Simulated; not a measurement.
# NaScSe2, r2SCAN: a self-consistent calculation at fixed positions

Program: an electronic-structure code (development build), plane waves with its own PAW datasets. The cell is disordered. It was generated, and needn't be a real material.

## Input

Lengths are in Å, energies in eV and positions fractional. Keys for the starting density, mixing and convergence are left out.

```yaml
crystal:
  lattice:
    - [4.368342, -1.141429, 0.263201]
    - [-0.012153, 4.526968, -0.404893]
    - [0.243894, -1.027095, 4.840023]
  atoms:
    - { symbol: Na, position: [0.394097, 0.030718, 0.17637] }
    - { symbol: Sc, position: [0.12779, 0.584519, 0.551088] }
    - { symbol: Se, position: [0.805632, 0.057887, 0.720526] }
    - { symbol: Se, position: [0.799283, 0.617858, 0.099118] }
kpoints:
  mp_grid: { grid: [4, 4, 4], shift: [0.5, 0.5, 0.5] }
magnetization:
  spin_polarized: false
scf:
  occupations: { method: fermi_dirac }
  lower_state_search: "off"
hamiltonian:
  pseudopotentials: { kind: paw }
  xc: r2scan
basis:
  ecutwfc: 500
```

## Result

- Free energy: -14588.0303 eV per cell, -3647.0076 eV per atom (its zero depends on the PAW datasets)
- Energy extrapolated to zero smearing: -14587.9861 eV per cell
- Valence electrons: 52
- k-points at the start of the run: 32
- Spin: not polarised

Electrons near each atom are the smooth valence density's integral over a sphere (radii in Å: Na 1.40, Sc 1.40, Se 1.40). The spheres may overlap, only waves up to 11 Å⁻¹ are summed, and the values aren't ionic charges.

| Atom | Electrons |
|---|---|
| Na 1 | 8.39 |
| Sc 2 | 9.36 |
| Se 3 | 15.09 |
| Se 4 | 15.07 |

Long-wave Fourier components of the smooth valence density, as its integral over the cell times exp(-iG·r), in electrons:

| h k l | d, Å | Re | Im |
|---|---|---|---|
| 0 0 1 | 4.717 | 4.02 | 1.15 |
| 1 0 0 | 4.351 | 8.30 | 14.7 |
| 0 1 0 | 4.232 | 3.14 | 6.75 |
| 0 1 -1 | 3.671 | -7.14 | -4.85 |
| 1 -1 0 | 3.448 | -6.50 | -2.43 |
| 1 0 1 | 3.348 | -11.4 | 18.0 |
| 1 -1 1 | 3.262 | -14.5 | -15.5 |
| 1 0 -1 | 3.068 | 1.68 | 1.18 |
| 0 1 1 | 2.802 | 5.37 | 9.83 |
| 1 1 0 | 2.740 | -9.28 | 5.47 |
| 1 1 -1 | 2.500 | 4.84 | -26.6 |
| 1 -1 -1 | 2.468 | 25.1 | -11.6 |
| 0 0 2 | 2.359 | -5.09 | -19.8 |
| 0 1 -2 | 2.341 | -22.1 | 6.41 |

This state isn't known to be the ground state.
